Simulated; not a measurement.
# Y3Ba3Mg3, a composed functional: a self-consistent calculation at fixed positions

Program: an electronic-structure code (development build), plane waves with its own PAW datasets. The cell is a known structure type with other elements put in, at an estimated volume. It was generated, and needn't be a real material.

## Input

Lengths are in Å, energies in eV and positions fractional. Keys for the starting density, mixing and convergence are left out.

```yaml
crystal:
  lattice:
    - [3.958986, 6.857163, 0.0]
    - [-3.958986, 6.857163, 0.0]
    - [0.0, 0.0, 4.815226]
  atoms:
    - { symbol: "Y", position: [0.57308, 0.42692, 0.5] }
    - { symbol: "Y", position: [0.42692, 0.0, 0.5] }
    - { symbol: "Y", position: [0.0, 0.57308, 0.5] }
    - { symbol: Ba, position: [0.3333, 0.3334, 0.0] }
    - { symbol: Ba, position: [0.6667, 0.6666, 0.0] }
    - { symbol: Ba, position: [0.0, 0.0, 0.5] }
    - { symbol: Mg, position: [0.2443, 0.7557, 0.0] }
    - { symbol: Mg, position: [0.7557, 0.0, 0.0] }
    - { symbol: Mg, position: [0.0, 0.2443, 0.0] }
kpoints:
  mp_grid: { grid: [2, 2, 2], shift: [0, 0, 0] }
magnetization:
  spin_polarized: false
scf:
  occupations: { method: fermi_dirac }
hamiltonian:
  pseudopotentials: { kind: paw }
  xc: { preset: r2scan0, exx: 0.252 }
basis:
  ecutwfc: 500
```

## Result

The hybrid ran on the mesh above. Its free energy and density were then corrected to a 3×3×4 mesh, by adding the change that an r2SCAN run showed between the two meshes.

- Free energy: -35245.4649 eV per cell, -3916.1628 eV per atom (its zero depends on the PAW datasets)
- Valence electrons: 93
- k-points at the start of the run: 6
- Spin: not polarised

Electrons near each atom are the smooth valence density's integral over a sphere (radii in Å: Y 1.40, Ba 1.40, Mg 1.40). The spheres may overlap, only waves up to 11 Å⁻¹ are summed, and the values aren't ionic charges.

| Atom | Electrons |
|---|---|
| Y 1 | 8.77 |
| Y 2 | 8.77 |
| Y 3 | 8.77 |
| Ba 4 | 7.57 |
| Ba 5 | 7.57 |
| Ba 6 | 7.56 |
| Mg 7 | 9.00 |
| Mg 8 | 9.00 |
| Mg 9 | 9.00 |

Long-wave Fourier components of the smooth valence density, as its integral over the cell times exp(-iG·r), in electrons:

| h k l | d, Å | Re | Im |
|---|---|---|---|
| 0 1 0 | 6.857 | 2.48 | 0.00 |
| 1 0 0 | 6.857 | 2.49 | 0.00 |
| 1 1 0 | 6.857 | 2.49 | 0.00 |
| 0 0 1 | 4.815 | 8.47 | 0.00 |
| 1 -1 0 | 3.959 | -0.12 | 4.20 |
| 1 2 0 | 3.959 | -0.12 | 4.20 |
| 2 1 0 | 3.959 | -0.12 | -4.20 |
| 0 1 1 | 3.941 | 3.74 | 0.00 |
| 0 1 -1 | 3.941 | 3.74 | 0.00 |
| 1 0 1 | 3.941 | 3.74 | 0.00 |
| 1 0 -1 | 3.941 | 3.74 | 0.00 |
| 1 1 1 | 3.941 | 3.74 | 0.00 |
| 1 1 -1 | 3.941 | 3.74 | 0.00 |
| 0 2 0 | 3.429 | 5.74 | 0.00 |

This state isn't known to be the ground state.
